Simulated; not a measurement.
# Y2Ru2Sb2O2, r2SCAN with spin-orbit coupling: a self-consistent calculation at fixed positions

Program: an electronic-structure code (development build), plane waves with its own PAW datasets. The cell is a known structure type with other elements put in, then strained and with its atoms displaced. It was generated, and needn't be a real material.

## Input

Lengths are in Å, energies in eV and positions fractional. Keys for the starting density, mixing and convergence are left out.

```yaml
crystal:
  lattice:
    - [4.120122, -0.011839, -0.00527]
    - [-0.011839, 4.008835, -0.058859]
    - [-0.010538, -0.11769, 8.205715]
  atoms:
    - { symbol: "Y", position: [0.24741, 0.242318, 0.135116] }
    - { symbol: "Y", position: [0.760134, 0.748033, 0.870888] }
    - { symbol: Ru, position: [0.749866, 0.244188, 0.499364], spin: 2, spin_axis: [-0.00128, -0.01434, 0.9999] }
    - { symbol: Ru, position: [0.245101, 0.744632, 0.499333], spin: 2, spin_axis: [-0.00128, -0.01434, 0.9999] }
    - { symbol: Sb, position: [0.241048, 0.250506, 0.662976] }
    - { symbol: Sb, position: [0.746906, 0.74052, 0.325881] }
    - { symbol: O, position: [0.73946, 0.252353, 0.000121] }
    - { symbol: O, position: [0.238857, 0.74749, 0.000182] }
kpoints:
  mp_grid: { grid: [5, 5, 3], shift: [0.5, 0.0, 0.0] }
magnetization:
  noncollinear: true
  spin_orbit: true
scf:
  occupations: { method: fermi_dirac, width: 0.014 }
hamiltonian:
  pseudopotentials: { kind: paw_fr }
  xc: r2scan
basis:
  ecutwfc: 500
```

## Result

- Free energy: -33600.7802 eV per cell, -4200.0975 eV per atom (its zero depends on the PAW datasets)
- Energy extrapolated to zero smearing: -33600.7796 eV per cell
- Valence electrons: 96
- k-points at the start of the run: 75
- Spin: spinor wavefunctions
- Total spin moment of the cell: about (0.0, 0.0, 0.1) μB

Electrons near each atom are the smooth valence density's integral over a sphere (radii in Å: Y 1.40, Ru 1.40, Sb 1.40, O 0.95). The spheres may overlap, only waves up to 11 Å⁻¹ are summed, and the values aren't ionic charges. The spin moments are the program's own, under a smooth weight round each atom that overlaps its neighbours', so an atom can show some of a neighbour's spin and they needn't add up to the total.

| Atom | Electrons | Spin moment (x, y, z), μB |
|---|---|---|
| Y 1 | 8.88 | 0.00, 0.00, 0.00 |
| Y 2 | 8.90 | 0.00, 0.00, 0.00 |
| Ru 3 | 15.67 | 0.00, 0.00, 0.03 |
| Ru 4 | 15.68 | 0.00, 0.00, 0.03 |
| Sb 5 | 13.79 | 0.00, 0.00, 0.00 |
| Sb 6 | 13.70 | 0.00, 0.00, 0.00 |
| O 7 | 5.75 | 0.00, 0.00, 0.00 |
| O 8 | 5.75 | 0.00, 0.00, 0.00 |

Long-wave Fourier components of the smooth valence density, as its integral over the cell times exp(-iG·r), in electrons:

| h k l | d, Å | Re | Im |
|---|---|---|---|
| 0 0 1 | 8.203 | -18.6 | -0.85 |
| 1 0 0 | 4.120 | 1.36 | 0.02 |
| 0 0 2 | 4.101 | 22.2 | -0.57 |
| 0 1 0 | 4.008 | -0.57 | 0.00 |
| 1 0 -1 | 3.686 | -8.81 | -0.10 |
| 1 0 1 | 3.678 | 8.43 | 1.69 |
| 0 1 -1 | 3.643 | -8.31 | 0.59 |
| 0 1 1 | 3.560 | 8.74 | 1.03 |
| 1 0 -2 | 2.911 | 25.0 | -0.33 |
| 0 1 -2 | 2.909 | 24.9 | 0.05 |
| 1 0 2 | 2.903 | -24.6 | -0.98 |
| 1 -1 0 | 2.881 | -0.49 | -0.61 |
| 1 1 0 | 2.864 | 0.49 | 0.36 |
| 0 1 2 | 2.826 | -23.8 | -1.31 |

This state isn't known to be the ground state.
